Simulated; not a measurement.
# O2Ce2S, HSE06: a self-consistent calculation at fixed positions

Program: an electronic-structure code (development build), plane waves with its own PAW datasets. The cell is a known structure type with other elements put in, at an estimated volume. It was generated, and needn't be a real material.

## Input

Lengths are in Å, energies in eV and positions fractional. Keys for the starting density, mixing and convergence are left out.

```yaml
crystal:
  lattice:
    - [1.95673, 3.389152, 0.0]
    - [-1.95673, 3.389152, 0.0]
    - [0.0, 0.0, 6.772085]
  atoms:
    - { symbol: O, position: [0.3333, 0.3334, 0.372], spin: 0.0 }
    - { symbol: O, position: [0.6667, 0.6666, 0.628], spin: 0.0 }
    - { symbol: Ce, position: [0.6667, 0.6666, 0.268], spin: -1.0 }
    - { symbol: Ce, position: [0.3333, 0.3334, 0.732], spin: 1.0 }
    - { symbol: S, position: [0.0, 0.0, 0.0], spin: 0.0 }
kpoints:
  mp_grid: { grid: [5, 5, 3], shift: [0, 0, 0] }
magnetization:
  spin_polarized: true
scf:
  occupations: { method: fermi_dirac }
hamiltonian:
  pseudopotentials: { kind: paw }
  xc: hse06
basis:
  ecutwfc: 420
```

## Result

- Free energy: -15206.1865 eV per cell, -3041.2373 eV per atom (its zero depends on the PAW datasets)
- Energy extrapolated to zero smearing: -15206.1865 eV per cell
- Valence electrons: 42
- k-points at the start of the run: 24
- Spin: collinear
- Total spin moment of the cell: about 0.0 μB

Electrons near each atom are the smooth valence density's integral over a sphere (radii in Å: O 0.95, Ce 1.40, S 1.32). The spheres may overlap, only waves up to 11 Å⁻¹ are summed, and the values aren't ionic charges. The spin moments are the program's own, from other spheres that don't overlap.

| Atom | Electrons | Spin moment, μB |
|---|---|---|
| O 1 | 5.74 | 0.01 |
| O 2 | 5.74 | -0.01 |
| Ce 3 | 9.37 | -0.92 |
| Ce 4 | 9.37 | 0.92 |
| S 5 | 5.54 | 0.00 |

Long-wave Fourier components of the smooth valence density, as its integral over the cell times exp(-iG·r), in electrons:

| h k l | d, Å | Re | Im |
|---|---|---|---|
| 0 0 1 | 6.772 | -4.97 | 0.00 |
| 0 1 0 | 3.389 | -7.28 | 0.00 |
| 1 0 0 | 3.389 | -7.27 | 0.00 |
| 1 1 0 | 3.389 | -7.27 | 0.00 |
| 0 0 2 | 3.386 | -7.94 | 0.00 |
| 0 1 1 | 3.031 | 8.88 | 0.00 |
| 0 1 -1 | 3.031 | 4.23 | 0.00 |
| 1 0 1 | 3.031 | 8.88 | -0.02 |
| 1 0 -1 | 3.031 | 4.24 | 0.01 |
| 1 1 1 | 3.031 | 4.24 | 0.01 |
| 1 1 -1 | 3.031 | 8.88 | -0.02 |
| 0 1 2 | 2.395 | 10.1 | 0.00 |
| 0 1 -2 | 2.395 | -0.87 | 0.00 |
| 1 0 2 | 2.395 | 10.1 | -0.02 |

This state isn't known to be the ground state. A hybrid can settle in a wrong state on a partly filled d or f shell, so these values are doubtful.
